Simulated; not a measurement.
# Ni, B3LYP: a self-consistent calculation at fixed positions

Program: an electronic-structure code (development build), plane waves with its own PAW datasets. The system is an isolated atom, molecule or cluster in a periodic box.

## Input

Lengths are in Å, energies in eV and positions fractional. Keys for the starting density, mixing and convergence are left out.

```yaml
crystal:
  lattice:
    - [10.558725, 0.0, 0.0]
    - [0.0, 10.558725, 0.0]
    - [0.0, 0.0, 10.558725]
  atoms:
    - { symbol: Ni, position: [0.5, 0.5, 0.5], spin: 2.0 }
kpoints:
  mp_grid: { grid: [1, 1, 1], shift: [0, 0, 0] }
magnetization:
  spin_polarized: true
scf:
  occupations: { method: fermi_dirac, width: 0.0385 }
hamiltonian:
  pseudopotentials: { kind: paw }
  xc: b3lyp
basis:
  ecutwfc: 420
```

## Result

- Free energy: -5842.6067 eV per cell, -5842.6067 eV per atom (its zero depends on the PAW datasets)
- Energy extrapolated to zero smearing: -5842.6067 eV per cell
- Valence electrons: 18
- k-points at the start of the run: 1
- Spin: collinear
- Total spin moment of the cell: about 2.0 μB

Electrons near each atom are the smooth valence density's integral over a sphere (radii in Å: Ni 1.38). The spheres may overlap, only waves up to 11 Å⁻¹ are summed, and the values aren't ionic charges. The spin moments are the program's own, from other spheres that don't overlap.

| Atom | Electrons | Spin moment, μB |
|---|---|---|
| Ni 1 | 16.75 | 2.00 |

Long-wave Fourier components of the smooth valence density, as its integral over the cell times exp(-iG·r), in electrons:

| h k l | d, Å | Re | Im |
|---|---|---|---|
| 0 0 1 | 10.559 | -17.5 | 0.00 |
| 0 1 0 | 10.559 | -17.5 | 0.00 |
| 1 0 0 | 10.559 | -17.5 | 0.00 |
| 0 1 1 | 7.466 | 17.0 | 0.00 |
| 0 1 -1 | 7.466 | 17.0 | 0.00 |
| 1 0 1 | 7.466 | 17.0 | 0.00 |
| 1 0 -1 | 7.466 | 17.0 | 0.00 |
| 1 1 0 | 7.466 | 17.0 | 0.00 |
| 1 -1 0 | 7.466 | 17.0 | 0.00 |
| 1 1 1 | 6.096 | -16.5 | 0.00 |
| 1 1 -1 | 6.096 | -16.6 | 0.00 |
| 1 -1 1 | 6.096 | -16.5 | 0.00 |
| 1 -1 -1 | 6.096 | -16.6 | 0.00 |
| 0 0 2 | 5.279 | 16.1 | 0.00 |

This state isn't known to be the ground state.
